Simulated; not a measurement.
# Zn2O2FP2Os, PBE +U with spin-orbit coupling: a self-consistent calculation at fixed positions

Program: an electronic-structure code (development build), plane waves with its own PAW datasets. The cell is a crystal's, with a point defect. It was generated, and needn't be a real material.

## Input

Lengths are in Å, energies in eV and positions fractional. Keys for the starting density, mixing and convergence are left out.

```yaml
crystal:
  lattice:
    - [2.605083, 4.507871, 0.029572]
    - [-2.600156, 4.505026, 0.029187]
    - [0.00057, 0.050231, 7.706775]
  atoms:
    - { symbol: Zn, position: [0.664741, 0.666709, 0.689709] }
    - { symbol: Zn, position: [0.326907, 0.337785, 0.296308] }
    - { symbol: O, position: [0.686623, 0.661982, 0.448352] }
    - { symbol: O, position: [0.349152, 0.326567, 0.553897] }
    - { symbol: F, position: [0.030023, 0.979346, 0.01756] }
    - { symbol: P, position: [0.649494, 0.672268, 0.249271] }
    - { symbol: P, position: [0.329254, 0.317211, 0.759141] }
    - { symbol: Os, position: [0.082633, 0.001778, 0.484088], spin: 2, spin_axis: [7.0e-05, 0.00652, 0.99998] }
kpoints:
  mp_grid: { grid: [4, 4, 3], shift: [0.0, 0.0, 0.0] }
magnetization:
  noncollinear: true
  spin_orbit: true
scf:
  occupations: { method: cold, width: 0.0111 }
hamiltonian:
  pseudopotentials: { kind: paw_fr }
  xc: pbe
  hubbard:
    projectors: all-electron-ortho-atomic
    sites: [{ species: Os, l: d, u_eff: 0.82 }]
basis:
  ecutwfc: 420
```

## Result

- Free energy: -21493.8493 eV per cell, -2686.7312 eV per atom (its zero depends on the PAW datasets)
- Energy extrapolated to zero smearing: -21493.8493 eV per cell
- Valence electrons: 69
- k-points at the start of the run: 48
- Spin: spinor wavefunctions
- Total spin moment of the cell: about (-1.6, -3.4, -0.2) μB

Electrons near each atom are the smooth valence density's integral over a sphere (radii in Å: Zn 1.40, O 0.95, F 0.96, P 1.39, Os 1.40). The spheres may overlap, only waves up to 11 Å⁻¹ are summed, and the values aren't ionic charges. The spin moments are the program's own, under a smooth weight round each atom that overlaps its neighbours', so an atom can show some of a neighbour's spin and they needn't add up to the total.

| Atom | Electrons | Spin moment (x, y, z), μB |
|---|---|---|
| Zn 1 | 11.18 | 0.00, -0.01, 0.00 |
| Zn 2 | 11.00 | -0.01, -0.01, 0.00 |
| O 3 | 5.85 | -0.04, -0.12, -0.02 |
| O 4 | 5.77 | -0.04, -0.10, 0.00 |
| F 5 | 6.53 | -0.03, -0.07, 0.00 |
| P 6 | 5.17 | -0.01, -0.07, -0.01 |
| P 7 | 4.97 | -0.01, -0.03, 0.02 |
| Os 8 | 14.10 | -1.02, -2.07, -0.17 |

Eigenvalues of the Hubbard occupation matrices (spin and orbital together):

- Os 8 5d: 0.06 0.08 0.17 0.59 0.76 0.94 0.97 0.98 0.99 0.99

Long-wave Fourier components of the smooth valence density, as its integral over the cell times exp(-iG·r), in electrons:

| h k l | d, Å | Re | Im |
|---|---|---|---|
| 0 0 1 | 7.706 | -25.3 | -2.46 |
| 1 0 0 | 4.510 | -1.02 | -7.17 |
| 1 1 0 | 4.506 | -1.43 | -6.57 |
| 0 1 0 | 4.505 | 0.67 | 0.58 |
| 1 1 1 | 3.912 | 12.3 | 4.14 |
| 1 0 1 | 3.904 | -5.09 | 1.20 |
| 0 1 1 | 3.900 | -5.00 | -0.95 |
| 1 0 -1 | 3.881 | 13.3 | 5.07 |
| 0 1 -1 | 3.879 | 10.8 | 1.46 |
| 1 1 -1 | 3.868 | -3.20 | 7.28 |
| 0 0 2 | 3.853 | 5.03 | -0.28 |
| 1 1 2 | 2.947 | 13.7 | -4.62 |
| 1 0 2 | 2.939 | 22.5 | -2.09 |
| 0 1 2 | 2.938 | 22.9 | 2.09 |

This state isn't known to be the ground state.
